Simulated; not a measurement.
# Gd3NIn, PBE: a self-consistent calculation at fixed positions

Program: an electronic-structure code (development build), plane waves with its own PAW datasets. The cell is disordered. It was generated, and needn't be a real material.

## Input

Lengths are in Å, energies in eV and positions fractional. Keys for the starting density, mixing and convergence are left out.

```yaml
crystal:
  lattice:
    - [4.706078, -0.118368, 0.454251]
    - [-1.224304, 5.834409, -0.081652]
    - [0.023213, -0.084732, 4.454725]
  atoms:
    - { symbol: Gd, position: [0.847777, 0.264515, 0.745548] }
    - { symbol: Gd, position: [0.278819, 0.087304, 0.201287] }
    - { symbol: Gd, position: [0.416481, 0.602866, 0.934239] }
    - { symbol: "N", position: [0.169498, 0.600778, 0.459715] }
    - { symbol: In, position: [0.699011, 0.848252, 0.409247] }
kpoints:
  mp_grid: { grid: [4, 3, 4], shift: [0.5, 0.0, 0.0] }
magnetization:
  spin_polarized: false
scf:
  occupations: { method: fermi_dirac }
  lower_state_search: "off"
hamiltonian:
  pseudopotentials: { kind: paw }
  xc: pbe
basis:
  ecutwfc: 420
```

## Result

- Free energy: -33956.3864 eV per cell, -6791.2773 eV per atom (its zero depends on the PAW datasets)
- Energy extrapolated to zero smearing: -33955.2629 eV per cell
- Valence electrons: 72
- k-points at the start of the run: 24
- Spin: not polarised

Electrons near each atom are the smooth valence density's integral over a sphere (radii in Å: Gd 1.40, N 1.02, In 1.40). The spheres may overlap, only waves up to 11 Å⁻¹ are summed, and the values aren't ionic charges.

| Atom | Electrons |
|---|---|
| Gd 1 | 15.99 |
| Gd 2 | 15.98 |
| Gd 3 | 16.05 |
| N 4 | 4.53 |
| In 5 | 11.71 |

Long-wave Fourier components of the smooth valence density, as its integral over the cell times exp(-iG·r), in electrons:

| h k l | d, Å | Re | Im |
|---|---|---|---|
| 0 1 0 | 5.802 | 2.16 | -2.19 |
| 1 0 0 | 4.581 | -7.59 | -3.48 |
| 0 0 1 | 4.432 | 3.71 | -0.27 |
| 1 -1 0 | 4.076 | 0.32 | 15.8 |
| 0 1 -1 | 3.540 | -14.3 | 13.4 |
| 0 1 1 | 3.505 | 0.64 | -19.4 |
| 1 0 1 | 3.351 | -23.9 | -6.86 |
| 1 1 0 | 3.253 | 4.91 | -10.9 |
| 1 -1 1 | 3.150 | -10.9 | -13.9 |
| 1 0 -1 | 3.042 | 4.39 | -16.5 |
| 0 2 0 | 2.901 | -3.93 | -13.3 |
| 1 -1 -1 | 2.870 | 18.6 | 11.5 |
| 1 -2 0 | 2.751 | 16.1 | -23.7 |
| 1 1 1 | 2.705 | 13.3 | 12.9 |

This state isn't known to be the ground state.
